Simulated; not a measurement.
# Ag2Cl, r2SCAN: a self-consistent calculation at fixed positions

Program: an electronic-structure code (development build), plane waves with its own PAW datasets. The cell is a crystal's, with a point defect. It was generated, and needn't be a real material.

## Input

Lengths are in Å, energies in eV and positions fractional. Keys for the starting density, mixing and convergence are left out.

```yaml
crystal:
  lattice:
    - [-2.839626, -0.02157, 2.847706]
    - [2.854343, 0.013736, 2.862423]
    - [0.035306, 5.712141, -0.007834]
  atoms:
    - { symbol: Ag, position: [0.027259, 0.996552, 0.496206] }
    - { symbol: Ag, position: [0.493866, 0.485722, 0.998834] }
    - { symbol: Cl, position: [0.479837, 0.501912, 0.517093] }
kpoints:
  mp_grid: { grid: [5, 5, 3], shift: [0.0, 0.0, 0.5] }
magnetization:
  spin_polarized: false
scf:
  occupations: { method: fermi_dirac }
  lower_state_search: "off"
hamiltonian:
  pseudopotentials: { kind: paw }
  xc: r2scan
basis:
  ecutwfc: 500
```

## Result

- Free energy: -16290.4702 eV per cell, -5430.1567 eV per atom (its zero depends on the PAW datasets)
- Energy extrapolated to zero smearing: -16290.4447 eV per cell
- Valence electrons: 45
- k-points at the start of the run: 38
- Spin: not polarised

Electrons near each atom are the smooth valence density's integral over a sphere (radii in Å: Ag 1.40, Cl 1.28). The spheres may overlap, only waves up to 11 Å⁻¹ are summed, and the values aren't ionic charges.

| Atom | Electrons |
|---|---|
| Ag 1 | 17.77 |
| Ag 2 | 17.79 |
| Cl 3 | 6.16 |

Long-wave Fourier components of the smooth valence density, as its integral over the cell times exp(-iG·r), in electrons:

| h k l | d, Å | Re | Im |
|---|---|---|---|
| 0 0 1 | 5.712 | -5.70 | 0.34 |
| 0 1 0 | 4.042 | -4.78 | -0.96 |
| 1 0 0 | 4.021 | -4.98 | -3.73 |
| 0 1 1 | 3.310 | -23.0 | -2.40 |
| 1 0 -1 | 3.305 | -22.9 | 3.12 |
| 0 1 -1 | 3.289 | -22.9 | -0.70 |
| 1 0 1 | 3.272 | -22.7 | 1.44 |
| 0 0 2 | 2.856 | 27.6 | 0.07 |
| 1 1 0 | 2.855 | 27.4 | 0.10 |
| 1 -1 0 | 2.847 | 27.3 | -2.53 |
| 1 -1 -1 | 2.561 | -2.34 | 1.11 |
| 1 1 -1 | 2.557 | -2.51 | 2.69 |
| 1 1 1 | 2.551 | -2.66 | 2.89 |
| 1 -1 1 | 2.535 | -2.47 | 1.31 |

This state isn't known to be the ground state.
